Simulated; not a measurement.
# P2Ag2K4, PBE: a self-consistent calculation at fixed positions

Program: an electronic-structure code (development build), plane waves with its own PAW datasets. The cell is strained, with displaced atoms. It was generated, and needn't be a real material.

## Input

Lengths are in Å, energies in eV and positions fractional. Keys for the starting density, mixing and convergence are left out.

```yaml
crystal:
  lattice:
    - [5.215235, 3.967087, 0.037212]
    - [4.901176, -3.566532, 0.135868]
    - [-0.105192, 0.076473, -6.126577]
  atoms:
    - { symbol: P, position: [0.248205, 0.736237, 0.746458] }
    - { symbol: P, position: [0.743727, 0.248585, 0.244025] }
    - { symbol: Ag, position: [0.498247, 0.476171, 0.987735] }
    - { symbol: Ag, position: [0.512873, 0.502326, 0.498857] }
    - { symbol: K, position: [0.684034, 0.979884, 0.764278] }
    - { symbol: K, position: [0.316604, 0.043039, 0.252386] }
    - { symbol: K, position: [0.969567, 0.689011, 0.254554] }
    - { symbol: K, position: [0.048313, 0.293763, 0.757867] }
kpoints:
  mp_grid: { grid: [3, 3, 3], shift: [0.0, 0.5, 0.0] }
magnetization:
  spin_polarized: false
scf:
  occupations: { method: fermi_dirac, width: 0.0685 }
  lower_state_search: "off"
hamiltonian:
  pseudopotentials: { kind: paw }
  xc: pbe
basis:
  ecutwfc: 420
```

## Result

- Free energy: -22846.3361 eV per cell, -2855.7920 eV per atom (its zero depends on the PAW datasets)
- Energy extrapolated to zero smearing: -22846.3361 eV per cell
- Valence electrons: 84
- k-points at the start of the run: 14
- Spin: not polarised

Electrons near each atom are the smooth valence density's integral over a sphere (radii in Å: P 1.39, Ag 1.40, K 1.40). The spheres may overlap, only waves up to 11 Å⁻¹ are summed, and the values aren't ionic charges.

| Atom | Electrons |
|---|---|
| P 1 | 4.46 |
| P 2 | 4.51 |
| Ag 3 | 18.16 |
| Ag 4 | 18.19 |
| K 5 | 7.85 |
| K 6 | 7.84 |
| K 7 | 7.84 |
| K 8 | 7.85 |

Long-wave Fourier components of the smooth valence density, as the integral over the cell of the density times exp(-iG·r), in electrons:

| h k l | d, Å | Re | Im |
|---|---|---|---|
| 1 0 0 | 6.276 | -25.9 | 0.39 |
| 0 0 1 | 6.122 | 0.74 | 1.16 |
| 0 1 0 | 5.802 | -24.2 | -3.57 |
| 1 1 0 | 5.043 | 24.1 | 2.22 |
| 1 0 1 | 4.384 | -2.13 | -1.82 |
| 1 0 -1 | 4.381 | 1.96 | 0.33 |
| 0 1 -1 | 4.303 | -2.66 | -2.56 |
| 0 1 1 | 4.126 | 4.15 | -3.60 |
| 1 1 -1 | 3.963 | -0.38 | 2.17 |
| 1 1 1 | 3.826 | -0.41 | 5.56 |
| 1 -1 0 | 3.757 | 19.6 | -2.93 |
| 1 -1 1 | 3.242 | -21.4 | 1.37 |
| 2 1 0 | 3.167 | -38.8 | 0.90 |
| 1 -1 -1 | 3.163 | 20.4 | -1.35 |

This state isn't known to be the ground state.
